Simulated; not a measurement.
# Mn2Ge2O6, a composed functional: a self-consistent calculation at fixed positions

Program: an electronic-structure code (development build), plane waves with its own PAW datasets. The cell is strained, with displaced atoms. It was generated, and needn't be a real material.

## Input

Lengths are in Å, energies in eV and positions fractional. Keys for the starting density, mixing and convergence are left out.

```yaml
crystal:
  lattice:
    - [4.986376, 0.003732, -0.045181]
    - [-2.489956, 4.392486, 0.045862]
    - [-2.535128, 1.488503, 4.817658]
  atoms:
    - { symbol: Mn, position: [0.353727, 0.65074, 0.068215] }
    - { symbol: Mn, position: [0.614239, 0.378032, 0.897353] }
    - { symbol: Ge, position: [0.139905, 0.821584, 0.472534] }
    - { symbol: Ge, position: [0.821448, 0.151242, 0.505305] }
    - { symbol: O, position: [0.604957, 0.871377, 0.73201] }
    - { symbol: O, position: [0.185852, 0.011133, 0.745177] }
    - { symbol: O, position: [0.966687, 0.459796, 0.698453] }
    - { symbol: O, position: [0.481823, 0.288116, 0.248179] }
    - { symbol: O, position: [0.812196, 0.009899, 0.274884] }
    - { symbol: O, position: [0.050224, 0.57536, 0.254878] }
kpoints:
  mp_grid: { grid: [3, 3, 2], shift: [0, 0, 0] }
magnetization:
  spin_polarized: false
scf:
  occupations: { method: fermi_dirac }
hamiltonian:
  pseudopotentials: { kind: paw }
  xc:
    exchange: hjs_pbesol
    correlation: pbesol
    exx: { coeff: 0.326, omega: 0.223 }
basis:
  ecutwfc: 420
```

## Result

The hybrid ran on the mesh above. Its free energy and density were then corrected to a 4×4×4 mesh, by adding the change that a PBEsol run showed between the two meshes.

- Free energy: -19669.7659 eV per cell, -1966.9766 eV per atom (its zero depends on the PAW datasets)
- Valence electrons: 94
- k-points at the start of the run: 10
- Spin: not polarised

Electrons near each atom are the smooth valence density's integral over a sphere (radii in Å: Mn 1.40, Ge 1.40, O 0.95). The spheres may overlap, only waves up to 11 Å⁻¹ are summed, and the values aren't ionic charges.

| Atom | Electrons |
|---|---|
| Mn 1 | 14.51 |
| Mn 2 | 14.11 |
| Ge 3 | 14.02 |
| Ge 4 | 15.10 |
| O 5 | 5.83 |
| O 6 | 5.77 |
| O 7 | 5.84 |
| O 8 | 5.77 |
| O 9 | 5.85 |
| O 10 | 5.75 |

Long-wave Fourier components of the smooth valence density, as its integral over the cell times exp(-iG·r), in electrons:

| h k l | d, Å | Re | Im |
|---|---|---|---|
| 0 0 1 | 4.787 | -4.75 | 0.57 |
| 0 1 0 | 4.189 | -1.49 | 1.38 |
| 1 -1 -1 | 4.173 | 0.58 | -1.55 |
| 1 0 0 | 4.142 | 0.20 | 1.87 |
| 0 1 1 | 3.766 | -17.4 | 3.08 |
| 1 0 -1 | 3.731 | -19.1 | -2.68 |
| 1 -1 0 | 3.676 | -16.4 | -0.88 |
| 1 -1 -2 | 2.793 | -25.7 | -0.80 |
| 0 1 -1 | 2.766 | -24.6 | -0.47 |
| 1 0 1 | 2.752 | -28.2 | -6.22 |
| 1 1 0 | 2.527 | 28.5 | 8.01 |
| 1 -2 -1 | 2.524 | 23.6 | -0.06 |
| 2 -1 -1 | 2.493 | 23.5 | 4.83 |
| 0 1 2 | 2.416 | 8.71 | 4.82 |

This state isn't known to be the ground state.
